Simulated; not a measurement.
# NbF3K, B3LYP: a self-consistent calculation at fixed positions

Program: an electronic-structure code (development build), plane waves with its own PAW datasets. The cell is a known structure type with other elements put in, at an estimated volume. It was generated, and needn't be a real material.

## Input

Lengths are in Å, energies in eV and positions fractional. Keys for the starting density, mixing and convergence are left out.

```yaml
crystal:
  lattice:
    - [4.214878, 0.0, 0.0]
    - [0.0, 4.214878, 0.0]
    - [0.0, 0.0, 4.214878]
  atoms:
    - { symbol: Nb, position: [0.5, 0.5, 0.5], spin: 1.0 }
    - { symbol: F, position: [0.5, 0.5, 0.0] }
    - { symbol: F, position: [0.0, 0.5, 0.5] }
    - { symbol: F, position: [0.5, 0.0, 0.5] }
    - { symbol: K, position: [0.0, 0.0, 0.0] }
kpoints:
  mp_grid: { grid: [4, 4, 4], shift: [0, 0, 0] }
magnetization:
  spin_polarized: true
scf:
  occupations: { method: fermi_dirac, width: 0.0102 }
hamiltonian:
  pseudopotentials: { kind: paw }
  xc: b3lyp
basis:
  ecutwfc: 420
```

## Result

- Free energy: -8543.7670 eV per cell, -1708.7534 eV per atom (its zero depends on the PAW datasets)
- Energy extrapolated to zero smearing: -8543.7670 eV per cell
- Valence electrons: 43
- k-points at the start of the run: 10
- Spin: collinear
- Total spin moment of the cell: about 3.0 μB

Electrons near each atom are the smooth valence density's integral over a sphere (radii in Å: Nb 1.40, F 0.96, K 1.40). The spheres may overlap, only waves up to 11 Å⁻¹ are summed, and the values aren't ionic charges. The spin moments are the program's own, from other spheres that don't overlap.

| Atom | Electrons | Spin moment, μB |
|---|---|---|
| Nb 1 | 11.69 | 1.45 |
| F 2 | 6.80 | 0.09 |
| F 3 | 6.80 | 0.09 |
| F 4 | 6.80 | 0.09 |
| K 5 | 7.81 | 0.01 |

Long-wave Fourier components of the smooth valence density, as its integral over the cell times exp(-iG·r), in electrons:

| h k l | d, Å | Re | Im |
|---|---|---|---|
| 0 0 1 | 4.215 | -8.99 | 0.00 |
| 0 1 0 | 4.215 | -8.99 | 0.00 |
| 1 0 0 | 4.215 | -8.99 | 0.00 |
| 0 1 1 | 2.980 | 6.37 | 0.00 |
| 0 1 -1 | 2.980 | 6.37 | 0.00 |
| 1 0 1 | 2.980 | 6.37 | 0.00 |
| 1 0 -1 | 2.980 | 6.37 | 0.00 |
| 1 1 0 | 2.980 | 6.37 | 0.00 |
| 1 -1 0 | 2.980 | 6.37 | 0.00 |
| 1 1 1 | 2.433 | 13.1 | 0.00 |
| 1 1 -1 | 2.433 | 13.1 | 0.00 |
| 1 -1 1 | 2.433 | 13.1 | 0.00 |
| 1 -1 -1 | 2.433 | 13.1 | 0.00 |
| 0 0 2 | 2.107 | 20.1 | 0.00 |

This state isn't known to be the ground state.
